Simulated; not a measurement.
# Co3O4F3P, PBE: a self-consistent calculation at fixed positions

Program: an electronic-structure code (development build), plane waves with its own PAW datasets. The cell is a known structure type with other elements put in, then strained and with its atoms displaced. It was generated, and needn't be a real material.

## Input

Lengths are in Å, energies in eV and positions fractional. Keys for the starting density, mixing and convergence are left out.

```yaml
crystal:
  lattice:
    - [5.551212, 3.018242, 1.355773]
    - [-5.545749, 2.97989, 1.419094]
    - [-0.030482, -6.035996, 1.470407]
  symmetry: { detect: false, time_reversal: true }
  atoms:
    - { symbol: Co, position: [0.637806, 0.633493, 0.278151], spin: 3.0 }
    - { symbol: Co, position: [0.270979, 0.611789, 0.612358], spin: 3.0 }
    - { symbol: Co, position: [0.636284, 0.277276, 0.639434], spin: 3.0 }
    - { symbol: O, position: [0.179066, 0.181467, 0.979243] }
    - { symbol: O, position: [0.983103, 0.190796, 0.187775] }
    - { symbol: O, position: [0.175901, 0.977496, 0.186596] }
    - { symbol: F, position: [0.354052, 0.480276, 0.813846] }
    - { symbol: F, position: [0.824246, 0.358875, 0.483229] }
    - { symbol: F, position: [0.476049, 0.8142, 0.360018] }
    - { symbol: O, position: [0.661188, 0.66661, 0.66297] }
    - { symbol: P, position: [0.991193, 0.993789, 0.996157] }
kpoints:
  mp_grid: { grid: [5, 5, 5], shift: [0.0, 0.5, 0.0] }
magnetization:
  spin_polarized: true
scf:
  occupations: { method: methfessel_paxton, width: 0.0462 }
  lower_state_search: standard
hamiltonian:
  pseudopotentials: { kind: paw }
  xc: pbe
basis:
  ecutwfc: 420
```

## Result

- Free energy: -20818.9256 eV per cell, -1892.6296 eV per atom (its zero depends on the PAW datasets)
- Energy extrapolated to zero smearing: -20818.9256 eV per cell
- Valence electrons: 101
- k-points at the start of the run: 63
- Spin: collinear
- Total spin moment of the cell: about 3.0 μB

Electrons near each atom are the smooth valence density's integral over a sphere (radii in Å: Co 1.39, O 0.95, F 0.96, P 1.39). The spheres may overlap, only waves up to 11 Å⁻¹ are summed, and the values aren't ionic charges. The spin moments are the program's own, from other spheres that don't overlap.

| Atom | Electrons | Spin moment, μB |
|---|---|---|
| Co 1 | 16.20 | 2.38 |
| Co 2 | 16.74 | -2.26 |
| Co 3 | 16.26 | 2.33 |
| O 4 | 6.19 | 0.07 |
| O 5 | 6.11 | -0.08 |
| O 6 | 6.10 | 0.07 |
| F 7 | 6.73 | -0.03 |
| F 8 | 6.71 | 0.04 |
| F 9 | 6.68 | 0.11 |
| O 10 | 6.07 | 0.04 |
| P 11 | 13.76 | 0.00 |

Long-wave Fourier components of the smooth valence density, as its integral over the cell times exp(-iG·r), in electrons:

| h k l | d, Å | Re | Im |
|---|---|---|---|
| 1 -1 0 | 5.548 | 10.0 | 10.0 |
| 1 0 -1 | 5.309 | 10.1 | -6.46 |
| 0 1 -1 | 5.278 | 8.73 | 8.04 |
| 0 1 0 | 3.871 | -20.5 | 1.40 |
| 0 0 1 | 3.869 | -20.4 | 1.74 |
| 1 0 0 | 3.847 | -17.3 | 2.57 |
| 1 -1 -1 | 3.194 | 22.1 | 12.4 |
| 2 -1 -1 | 3.162 | -17.6 | -29.2 |
| 1 -1 1 | 3.153 | 22.2 | -16.4 |
| 1 -2 1 | 3.142 | -13.5 | 32.2 |
| 1 1 -1 | 3.066 | 22.9 | -15.0 |
| 1 1 -2 | 3.011 | -15.5 | 29.7 |
| 2 -2 0 | 2.774 | 9.60 | 2.98 |
| 1 -2 0 | 2.764 | 15.0 | -21.7 |

This state isn't known to be the ground state.
